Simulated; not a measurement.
# S4ZnIn2, r2SCAN: a self-consistent calculation at fixed positions

Program: an electronic-structure code (development build), plane waves with its own PAW datasets. The cell matches entry 8103710 of the Crystallography Open Database, at 0.991 times its volume per atom.

## Input

Lengths are in Å, energies in eV and positions fractional. Keys for the starting density, mixing and convergence are left out.

```yaml
crystal:
  lattice:
    - [1.91947892, 1.1082124, 12.31789947]
    - [-1.91947892, 1.1082124, 12.31789947]
    - [0.0, -2.2164248, 12.31789947]
  atoms:
    - { symbol: S, position: [0.459, 0.459, 0.459] }
    - { symbol: S, position: [0.294, 0.294, 0.294] }
    - { symbol: S, position: [0.872, 0.872, 0.872] }
    - { symbol: S, position: [0.04, 0.04, 0.04] }
    - { symbol: Zn, position: [0.396, 0.396, 0.396] }
    - { symbol: In, position: [0.166, 0.166, 0.166] }
    - { symbol: In, position: [0.937, 0.937, 0.937] }
kpoints:
  mp_grid: { grid: [5, 5, 5], shift: [0.5, 0.5, 0.5] }
magnetization:
  spin_polarized: false
scf:
  occupations: { method: gaussian, width: 0.0692 }
  lower_state_search: "off"
hamiltonian:
  pseudopotentials: { kind: paw }
  xc: r2scan
basis:
  ecutwfc: 500
```

## Result

- Free energy: -18177.3885 eV per cell, -2596.7698 eV per atom (its zero depends on the PAW datasets)
- Energy extrapolated to zero smearing: -18177.3873 eV per cell
- Valence electrons: 62
- k-points at the start of the run: 19
- Spin: not polarised

Electrons near each atom are the smooth valence density's integral over a sphere (radii in Å: S 1.32, Zn 1.40, In 1.40). The spheres may overlap, only waves up to 11 Å⁻¹ are summed, and the values aren't ionic charges.

| Atom | Electrons |
|---|---|
| S 1 | 5.33 |
| S 2 | 5.49 |
| S 3 | 5.44 |
| S 4 | 5.35 |
| Zn 5 | 11.36 |
| In 6 | 11.33 |
| In 7 | 11.69 |

Long-wave Fourier components of the smooth valence density, as its integral over the cell times exp(-iG·r), in electrons:

| h k l | d, Å | Re | Im |
|---|---|---|---|
| 1 1 1 | 12.318 | -3.28 | 0.23 |
| 2 2 2 | 6.159 | -3.11 | 0.17 |
| 3 3 3 | 4.106 | -26.6 | -0.15 |
| 0 0 1 | 3.311 | 5.96 | -11.6 |
| 0 1 0 | 3.311 | 5.96 | -11.6 |
| 1 0 0 | 3.311 | 5.96 | -11.6 |
| 0 1 1 | 3.272 | 6.58 | 11.8 |
| 1 1 0 | 3.272 | 6.58 | 11.8 |
| 1 0 1 | 3.272 | 6.58 | 11.8 |
| 1 1 2 | 3.128 | -10.0 | 16.0 |
| 1 2 1 | 3.128 | -10.0 | 16.0 |
| 2 1 1 | 3.128 | -10.0 | 16.0 |
| 4 4 4 | 3.079 | -2.79 | 0.87 |
| 1 2 2 | 3.032 | 4.63 | 6.88 |

This state isn't known to be the ground state.
